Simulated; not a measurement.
# Ti2O2Cl2, r2SCAN0: a self-consistent calculation at fixed positions

Program: an electronic-structure code (development build), plane waves with its own PAW datasets. The cell is a known structure type with other elements put in, at an estimated volume. It was generated, and needn't be a real material.

## Input

Lengths are in Å, energies in eV and positions fractional. Keys for the starting density, mixing and convergence are left out.

```yaml
crystal:
  lattice:
    - [3.581687, 0.0, 0.0]
    - [0.0, 3.571793, 0.0]
    - [0.0, 0.0, 7.588824]
  atoms:
    - { symbol: Ti, position: [0.0, 0.5, 0.07], spin: 1.0 }
    - { symbol: Ti, position: [0.5, 0.0, 0.93], spin: 1.0 }
    - { symbol: O, position: [0.0, 0.0, 0.94] }
    - { symbol: O, position: [0.5, 0.5, 0.06] }
    - { symbol: Cl, position: [0.0, 0.0, 0.3] }
    - { symbol: Cl, position: [0.5, 0.5, 0.7] }
kpoints:
  mp_grid: { grid: [5, 5, 3], shift: [0, 0, 0] }
magnetization:
  spin_polarized: true
scf:
  occupations: { method: fermi_dirac }
hamiltonian:
  pseudopotentials: { kind: paw }
  xc: r2scan0
basis:
  ecutwfc: 500
```

## Result

- Free energy: -8317.4875 eV per cell, -1386.2479 eV per atom (its zero depends on the PAW datasets)
- Energy extrapolated to zero smearing: -8317.4874 eV per cell
- Valence electrons: 50
- k-points at the start of the run: 18
- Spin: collinear
- Total spin moment of the cell: about 2.0 μB

Electrons near each atom are the smooth valence density's integral over a sphere (radii in Å: Ti 1.40, O 0.95, Cl 1.28). The spheres may overlap, only waves up to 11 Å⁻¹ are summed, and the values aren't ionic charges. The spin moments are the program's own, from other spheres that don't overlap.

| Atom | Electrons | Spin moment, μB |
|---|---|---|
| Ti 1 | 12.24 | 0.61 |
| Ti 2 | 12.24 | 0.61 |
| O 3 | 6.04 | -0.01 |
| O 4 | 6.04 | -0.01 |
| Cl 5 | 6.28 | 0.01 |
| Cl 6 | 6.28 | 0.01 |

Long-wave Fourier components of the smooth valence density, as its integral over the cell times exp(-iG·r), in electrons:

| h k l | d, Å | Re | Im |
|---|---|---|---|
| 0 0 1 | 7.589 | 26.2 | 0.00 |
| 0 0 2 | 3.794 | 10.6 | 0.00 |
| 1 0 1 | 3.239 | 0.00 | -10.4 |
| 1 0 -1 | 3.239 | 0.00 | 10.4 |
| 0 1 1 | 3.232 | 0.00 | 2.49 |
| 0 1 -1 | 3.232 | 0.00 | -2.49 |
| 1 0 2 | 2.605 | 0.00 | -1.24 |
| 1 0 -2 | 2.605 | 0.00 | 1.24 |
| 0 1 2 | 2.601 | 0.00 | 18.6 |
| 0 1 -2 | 2.601 | 0.00 | -18.6 |
| 0 0 3 | 2.530 | 10.7 | 0.00 |
| 1 1 0 | 2.529 | 0.64 | 0.00 |
| 1 -1 0 | 2.529 | 0.83 | 0.00 |
| 1 1 1 | 2.399 | -5.14 | 0.00 |

This state isn't known to be the ground state. A hybrid can settle in a wrong state on a partly filled d or f shell, so these values are doubtful.
